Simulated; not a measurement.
# HgCd, PBE: a self-consistent calculation at fixed positions

Program: an electronic-structure code (development build), plane waves with its own PAW datasets. The cell is a known structure type with other elements put in, then strained and with its atoms displaced. It was generated, and needn't be a real material.

## Input

Lengths are in Å, energies in eV and positions fractional. Keys for the starting density, mixing and convergence are left out.

```yaml
crystal:
  lattice:
    - [-0.094734, 3.320229, 3.259755]
    - [3.240631, -0.008241, 3.173261]
    - [3.233042, 3.226147, -0.000652]
  atoms:
    - { symbol: Hg, position: [0.991365, 0.007968, 0.004549] }
    - { symbol: Cd, position: [0.503308, 0.508575, 0.520368] }
kpoints:
  mp_grid: { grid: [5, 5, 5], shift: [0.5, 0.0, 0.0] }
magnetization:
  spin_polarized: false
scf:
  occupations: { method: fermi_dirac, width: 0.0401 }
  lower_state_search: "off"
hamiltonian:
  pseudopotentials: { kind: paw }
  xc: pbe
basis:
  ecutwfc: 420
```

## Result

- Free energy: -22067.6425 eV per cell, -11033.8213 eV per atom (its zero depends on the PAW datasets)
- Energy extrapolated to zero smearing: -22067.6398 eV per cell
- Valence electrons: 40
- k-points at the start of the run: 63
- Spin: not polarised

Electrons near each atom are the smooth valence density's integral over a sphere (radii in Å: Hg 1.40, Cd 1.40). The spheres may overlap, only waves up to 11 Å⁻¹ are summed, and the values aren't ionic charges.

| Atom | Electrons |
|---|---|
| Hg 1 | 18.47 |
| Cd 2 | 18.57 |

Long-wave Fourier components of the smooth valence density, as its integral over the cell times exp(-iG·r), in electrons:

| h k l | d, Å | Re | Im |
|---|---|---|---|
| 1 0 0 | 3.869 | -0.62 | 1.13 |
| 0 1 0 | 3.734 | -0.65 | 0.09 |
| 0 0 1 | 3.724 | -0.54 | 1.53 |
| 1 1 1 | 3.723 | -0.35 | 2.71 |
| 0 1 1 | 3.282 | 27.3 | -3.62 |
| 1 0 1 | 3.275 | 27.4 | -1.76 |
| 1 1 0 | 3.215 | 27.2 | -0.99 |
| 1 -1 0 | 2.355 | 20.8 | 1.39 |
| 1 0 -1 | 2.328 | 20.5 | 1.97 |
| 2 1 1 | 2.325 | 20.3 | -2.14 |
| 1 1 2 | 2.284 | 19.6 | -3.99 |
| 1 2 1 | 2.267 | 19.6 | -3.40 |
| 0 1 -1 | 2.265 | 20.0 | 0.59 |
| 1 -1 -1 | 2.012 | -1.44 | -0.45 |

This state isn't known to be the ground state.
